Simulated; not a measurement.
# Fe4B4Tm2, r2SCAN: a self-consistent calculation at fixed positions

Program: an electronic-structure code (development build), plane waves with its own PAW datasets. The cell is a slab in vacuum. It was generated, and needn't be a real material.

## Input

Lengths are in Å, energies in eV and positions fractional. Keys for the starting density, mixing and convergence are left out.

```yaml
crystal:
  lattice:
    - [3.481294, 0.0, 0.0]
    - [0.007387, -3.48431, 0.0]
    - [0.0, 0.0, 25.13726684]
  atoms:
    - { symbol: Fe, position: [0.323721, 0.81664, 0.33927699] }
    - { symbol: Fe, position: [0.819257, 0.325979, 0.52030625] }
    - { symbol: Fe, position: [0.813516, 0.292072, 0.33814337] }
    - { symbol: Fe, position: [0.320186, 0.814642, 0.52044855] }
    - { symbol: B, position: [0.829305, 0.819535, 0.47495906] }
    - { symbol: B, position: [0.327724, 0.311739, 0.66185664] }
    - { symbol: B, position: [0.80932, 0.807099, 0.3826354] }
    - { symbol: B, position: [0.301243, 0.30532, 0.5712392] }
    - { symbol: Tm, position: [0.310579, 0.300372, 0.42605099] }
    - { symbol: Tm, position: [0.810881, 0.823009, 0.61594434] }
kpoints:
  mp_grid: { grid: [5, 5, 1], shift: [0.0, 0.0, 0.0] }
magnetization:
  spin_polarized: false
scf:
  occupations: { method: methfessel_paxton, width: 0.1023 }
  lower_state_search: standard
hamiltonian:
  pseudopotentials: { kind: paw }
  xc: r2scan
efield:
  axis: 3
  dipole_correction: true
basis:
  ecutwfc: 500
```

## Result

- Free energy: -44407.9651 eV per cell, -4440.7965 eV per atom (its zero depends on the PAW datasets)
- Energy extrapolated to zero smearing: -44407.9700 eV per cell
- Valence electrons: 122
- k-points at the start of the run: 13
- Spin: not polarised

Electrons near each atom are the smooth valence density's integral over a sphere (radii in Å: Fe 1.40, B 1.15, Tm 1.40). The spheres may overlap, only waves up to 11 Å⁻¹ are summed, and the values aren't ionic charges.

| Atom | Electrons |
|---|---|
| Fe 1 | 16.02 |
| Fe 2 | 16.35 |
| Fe 3 | 15.97 |
| Fe 4 | 16.35 |
| B 5 | 2.99 |
| B 6 | 2.22 |
| B 7 | 3.04 |
| B 8 | 2.87 |
| Tm 9 | 21.08 |
| Tm 10 | 20.96 |

Long-wave Fourier components of the smooth valence density, as its integral over the cell times exp(-iG·r), in electrons:

| h k l | d, Å | Re | Im |
|---|---|---|---|
| 0 0 1 | 25.137 | -95.2 | -16.6 |
| 0 0 2 | 12.569 | 35.9 | 14.8 |
| 0 0 3 | 8.379 | 11.9 | 4.12 |
| 0 0 4 | 6.284 | -20.8 | -20.9 |
| 0 0 5 | 5.027 | -0.62 | 18.8 |
| 0 0 6 | 4.189 | 22.4 | -1.18 |
| 0 0 7 | 3.591 | -23.4 | -11.3 |
| 0 1 0 | 3.484 | 3.41 | -1.16 |
| 1 0 0 | 3.481 | -0.64 | 0.37 |
| 0 1 1 | 3.451 | -16.2 | 7.02 |
| 0 1 -1 | 3.451 | 13.4 | -1.99 |
| 1 0 1 | 3.448 | -13.1 | 8.02 |
| 1 0 -1 | 3.448 | 15.1 | -4.45 |
| 0 1 2 | 3.358 | 20.7 | -13.8 |

This state isn't known to be the ground state.
